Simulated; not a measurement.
# B2Co3Hf, LDA with spin-orbit coupling: a self-consistent calculation at fixed positions

Program: an electronic-structure code (development build), plane waves with its own PAW datasets. The cell is strained, with displaced atoms. It was generated, and needn't be a real material.

## Input

Lengths are in Å, energies in eV and positions fractional. Keys for the starting density, mixing and convergence are left out.

```yaml
crystal:
  lattice:
    - [2.412705, 4.173061, -0.126771]
    - [-2.435193, 4.186044, -0.052223]
    - [-0.046762, -0.064824, 3.047381]
  atoms:
    - { symbol: B, position: [0.406693, 0.282831, 0.9773] }
    - { symbol: B, position: [0.689327, 0.655219, 0.088051] }
    - { symbol: Co, position: [0.476677, 0.517006, 0.5649], spin: 3, spin_axis: [-0.01534, -0.02126, 0.99966] }
    - { symbol: Co, position: [0.462071, 0.095816, 0.505445], spin: 3, spin_axis: [-0.01534, -0.02126, 0.99966] }
    - { symbol: Co, position: [0.032278, 0.448951, 0.527785], spin: 3, spin_axis: [-0.01534, -0.02126, 0.99966] }
    - { symbol: Hf, position: [0.029239, 0.996796, 0.137735] }
kpoints:
  mp_grid: { grid: [4, 4, 6], shift: [0.5, 0.5, 0.5] }
magnetization:
  noncollinear: true
  spin_orbit: true
scf:
  occupations: { method: fermi_dirac }
hamiltonian:
  pseudopotentials: { kind: paw_fr }
  xc: lda
basis:
  ecutwfc: 420
```

## Result

- Free energy: -30982.7840 eV per cell, -5163.7973 eV per atom (its zero depends on the PAW datasets)
- Energy extrapolated to zero smearing: -30982.7185 eV per cell
- Valence electrons: 83
- k-points at the start of the run: 96
- Spin: spinor wavefunctions, with every site's spin moment under 0.01 μB

Electrons near each atom are the smooth valence density's integral over a sphere (radii in Å: B 1.15, Co 1.39, Hf 1.40). The spheres may overlap, only waves up to 11 Å⁻¹ are summed, and the values aren't ionic charges.

| Atom | Electrons |
|---|---|
| B 1 | 4.07 |
| B 2 | 2.88 |
| Co 3 | 17.85 |
| Co 4 | 18.71 |
| Co 5 | 18.05 |
| Hf 6 | 24.18 |

Long-wave Fourier components of the smooth valence density, as its integral over the cell times exp(-iG·r), in electrons:

| h k l | d, Å | Re | Im |
|---|---|---|---|
| 0 1 0 | 4.203 | 3.03 | -11.2 |
| 1 0 0 | 4.180 | 3.77 | -11.5 |
| 1 1 0 | 4.177 | 5.19 | 0.85 |
| 0 0 1 | 3.044 | -23.0 | -6.20 |
| 1 0 -1 | 2.519 | 19.3 | 19.2 |
| 1 1 -1 | 2.512 | 22.8 | 4.48 |
| 0 1 1 | 2.472 | 21.8 | -8.46 |
| 0 1 -1 | 2.459 | 19.4 | 25.8 |
| 1 -1 0 | 2.423 | 9.66 | -3.89 |
| 1 2 0 | 2.421 | 9.04 | 12.8 |
| 1 1 1 | 2.412 | 17.2 | -13.0 |
| 2 1 0 | 2.408 | 4.43 | -8.29 |
| 1 0 1 | 2.406 | 18.0 | -9.03 |
| 0 2 0 | 2.102 | 33.2 | -5.30 |

This state isn't known to be the ground state.
